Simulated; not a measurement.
# Ti2Ge2Li2O8, PBE: a self-consistent calculation at fixed positions

Program: an electronic-structure code (development build), plane waves with its own PAW datasets. The cell is a known structure type with other elements put in, at an estimated volume. It was generated, and needn't be a real material.

## Input

Lengths are in Å, energies in eV and positions fractional. Keys for the starting density, mixing and convergence are left out.

```yaml
crystal:
  lattice:
    - [0.0, 5.9344018, 0.0]
    - [5.77301858, 0.0, 0.0]
    - [2.88650929, 2.9672014, -4.46867605]
  atoms:
    - { symbol: Ti, position: [0.637, 0.387, 0.226] }
    - { symbol: Ti, position: [0.363, 0.613, 0.774] }
    - { symbol: Ge, position: [0.0, 0.0, 0.0] }
    - { symbol: Ge, position: [0.5, 0.0, 0.0] }
    - { symbol: Li, position: [0.0, 0.0, 0.5] }
    - { symbol: Li, position: [0.0, 0.5, 0.5] }
    - { symbol: O, position: [0.285, 0.275, 0.45] }
    - { symbol: O, position: [0.765, 0.275, 0.45] }
    - { symbol: O, position: [0.715, 0.725, 0.55] }
    - { symbol: O, position: [0.235, 0.725, 0.55] }
    - { symbol: O, position: [0.25, 0.23, 0.0] }
    - { symbol: O, position: [0.25, 0.77, 0.0] }
    - { symbol: O, position: [0.75, 0.23, 0.0] }
    - { symbol: O, position: [0.75, 0.77, 0.0] }
kpoints:
  mp_grid: { grid: [4, 4, 4], shift: [0.0, 0.0, 0.0] }
magnetization:
  spin_polarized: false
scf:
  occupations: { method: fermi_dirac }
hamiltonian:
  pseudopotentials: { kind: paw }
  xc: pbe
basis:
  ecutwfc: 420
```

## Result

- Free energy: -18546.4536 eV per cell, -1324.7467 eV per atom (its zero depends on the PAW datasets)
- Energy extrapolated to zero smearing: -18546.4005 eV per cell
- Valence electrons: 106
- k-points at the start of the run: 18
- Spin: not polarised

Electrons near each atom are the smooth valence density's integral over a sphere (radii in Å: Ti 1.40, Ge 1.40, Li 1.40, O 0.95). The spheres may overlap, only waves up to 11 Å⁻¹ are summed, and the values aren't ionic charges.

| Atom | Electrons |
|---|---|
| Ti 1 | 12.78 |
| Ti 2 | 12.78 |
| Ge 3 | 13.25 |
| Ge 4 | 13.25 |
| Li 5 | 3.16 |
| Li 6 | 3.16 |
| O 7 | 5.69 |
| O 8 | 5.69 |
| O 9 | 5.69 |
| O 10 | 5.69 |
| O 11 | 5.77 |
| O 12 | 5.77 |
| O 13 | 5.77 |
| O 14 | 5.77 |

Long-wave Fourier components of the smooth valence density, as its integral over the cell times exp(-iG·r), in electrons:

| h k l | d, Å | Re | Im |
|---|---|---|---|
| 1 0 0 | 4.944 | -9.10 | 0.00 |
| 1 0 1 | 4.944 | 9.10 | 0.00 |
| 0 1 0 | 4.849 | 8.21 | 0.00 |
| 0 1 1 | 4.849 | 8.21 | 0.00 |
| 0 0 1 | 4.469 | 21.6 | 0.00 |
| 1 1 0 | 3.036 | 14.7 | 0.00 |
| 1 1 2 | 3.036 | -14.7 | 0.00 |
| 1 -1 1 | 3.036 | -14.7 | 0.00 |
| 1 -1 -1 | 3.036 | 14.7 | 0.00 |
| 2 0 1 | 2.967 | 0.84 | 0.00 |
| 0 2 1 | 2.886 | 29.6 | 0.00 |
| 1 0 2 | 2.663 | 13.7 | 0.00 |
| 1 0 -1 | 2.663 | -13.7 | 0.00 |
| 0 1 2 | 2.647 | 34.5 | 0.00 |

This state isn't known to be the ground state.
